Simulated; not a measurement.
# K2CaOsF6, PBE: a self-consistent calculation at fixed positions

Program: an electronic-structure code (development build), plane waves with its own PAW datasets. The cell is a known structure type with other elements put in, at an estimated volume. It was generated, and needn't be a real material.

## Input

Lengths are in Å, energies in eV and positions fractional. Keys for the starting density, mixing and convergence are left out.

```yaml
crystal:
  lattice:
    - [0.0, 4.332491, 4.332491]
    - [4.332491, 0.0, 4.332491]
    - [4.332491, 4.332491, 0.0]
  atoms:
    - { symbol: K, position: [0.25, 0.25, 0.25] }
    - { symbol: K, position: [0.75, 0.75, 0.75] }
    - { symbol: Ca, position: [0.5, 0.5, 0.5] }
    - { symbol: Os, position: [0.0, 0.0, 0.0] }
    - { symbol: F, position: [0.767, 0.233, 0.233] }
    - { symbol: F, position: [0.233, 0.767, 0.233] }
    - { symbol: F, position: [0.233, 0.767, 0.767] }
    - { symbol: F, position: [0.767, 0.233, 0.767] }
    - { symbol: F, position: [0.233, 0.233, 0.767] }
    - { symbol: F, position: [0.767, 0.767, 0.233] }
kpoints:
  mp_grid: { grid: [4, 4, 4], shift: [0.0, 0.0, 0.0] }
magnetization:
  spin_polarized: false
scf:
  occupations: { method: fermi_dirac }
  lower_state_search: "off"
hamiltonian:
  pseudopotentials: { kind: paw }
  xc: pbe
basis:
  ecutwfc: 420
```

## Result

- Free energy: -21133.5725 eV per cell, -2113.3572 eV per atom (its zero depends on the PAW datasets)
- Energy extrapolated to zero smearing: -21133.5604 eV per cell
- Valence electrons: 86
- k-points at the start of the run: 8
- Spin: not polarised

Electrons near each atom are the smooth valence density's integral over a sphere (radii in Å: K 1.40, Ca 1.40, Os 1.40, F 0.96). The spheres may overlap, only waves up to 11 Å⁻¹ are summed, and the values aren't ionic charges.

| Atom | Electrons |
|---|---|
| K 1 | 7.80 |
| K 2 | 7.80 |
| Ca 3 | 8.52 |
| Os 4 | 15.31 |
| F 5 | 6.74 |
| F 6 | 6.74 |
| F 7 | 6.74 |
| F 8 | 6.74 |
| F 9 | 6.74 |
| F 10 | 6.74 |

Long-wave Fourier components of the smooth valence density, as its integral over the cell times exp(-iG·r), in electrons:

| h k l | d, Å | Re | Im |
|---|---|---|---|
| 0 0 1 | 5.003 | 9.31 | 0.00 |
| 0 1 0 | 5.003 | 9.31 | 0.00 |
| 1 0 0 | 5.003 | 9.31 | 0.00 |
| 1 1 1 | 5.003 | 9.31 | 0.00 |
| 0 1 1 | 4.332 | 19.0 | 0.00 |
| 1 0 1 | 4.332 | 19.0 | 0.00 |
| 1 1 0 | 4.332 | 19.0 | 0.00 |
| 0 1 -1 | 3.063 | 14.7 | 0.00 |
| 1 0 -1 | 3.063 | 14.7 | 0.00 |
| 1 1 2 | 3.063 | 14.7 | 0.00 |
| 1 -1 0 | 3.063 | 14.7 | 0.00 |
| 1 2 1 | 3.063 | 14.7 | 0.00 |
| 2 1 1 | 3.063 | 14.7 | 0.00 |
| 0 1 2 | 2.613 | 1.81 | 0.00 |

This state isn't known to be the ground state.
